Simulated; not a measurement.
# Ca2F4, a composed functional: a self-consistent calculation at fixed positions

Program: an electronic-structure code (development build), plane waves with its own PAW datasets. The cell is strained, with displaced atoms. It was generated, and needn't be a real material.

## Input

Lengths are in Å, energies in eV and positions fractional. Keys for the starting density, mixing and convergence are left out.

```yaml
crystal:
  lattice:
    - [-2.697056, -0.063148, 2.712182]
    - [2.707246, 0.029291, 2.722372]
    - [0.092439, 5.17245, -0.033857]
  atoms:
    - { symbol: Ca, position: [0.001306, 0.981267, 0.520244] }
    - { symbol: Ca, position: [0.502757, 0.49667, 0.986106] }
    - { symbol: F, position: [0.003238, 0.498335, 0.239148] }
    - { symbol: F, position: [0.496162, 0.992648, 0.74467] }
    - { symbol: F, position: [0.973191, 0.517911, 0.77123] }
    - { symbol: F, position: [0.469742, 0.981744, 0.24248] }
kpoints:
  mp_grid: { grid: [3, 3, 2], shift: [0, 0, 0] }
magnetization:
  spin_polarized: false
scf:
  occupations: { method: fermi_dirac, width: 0.0315 }
hamiltonian:
  pseudopotentials: { kind: paw }
  xc: { preset: r2scan0, exx: 0.132 }
basis:
  ecutwfc: 500
```

## Result

The hybrid ran on the mesh above. Its free energy and density were then corrected to a 5×5×4 mesh, by adding the change that an r2SCAN run showed between the two meshes.

- Free energy: -6894.7024 eV per cell, -1149.1171 eV per atom (its zero depends on the PAW datasets)
- Valence electrons: 48
- k-points at the start of the run: 10
- Spin: not polarised

Electrons near each atom are the smooth valence density's integral over a sphere (radii in Å: Ca 1.40, F 0.96). The spheres may overlap, only waves up to 11 Å⁻¹ are summed, and the values aren't ionic charges.

| Atom | Electrons |
|---|---|
| Ca 1 | 8.58 |
| Ca 2 | 8.66 |
| F 3 | 6.79 |
| F 4 | 6.82 |
| F 5 | 6.82 |
| F 6 | 6.79 |

Long-wave Fourier components of the smooth valence density, as its integral over the cell times exp(-iG·r), in electrons:

| h k l | d, Å | Re | Im |
|---|---|---|---|
| 0 0 1 | 5.170 | 1.47 | 1.54 |
| 0 1 0 | 3.839 | -0.06 | 2.28 |
| 1 0 0 | 3.823 | 0.02 | -0.35 |
| 1 0 -1 | 3.125 | -8.57 | 0.20 |
| 0 1 1 | 3.106 | -13.0 | -0.36 |
| 0 1 -1 | 3.059 | -12.1 | -1.01 |
| 1 0 1 | 3.025 | -12.3 | 0.21 |
| 1 1 0 | 2.717 | -10.5 | -1.62 |
| 1 -1 0 | 2.701 | -10.5 | -2.43 |
| 0 0 2 | 2.585 | -10.5 | -0.56 |
| 1 -1 -1 | 2.429 | -2.06 | -0.98 |
| 1 1 -1 | 2.418 | -0.10 | -1.37 |
| 1 1 1 | 2.393 | -1.81 | 0.23 |
| 1 -1 1 | 2.360 | 0.16 | 1.34 |

This state isn't known to be the ground state.
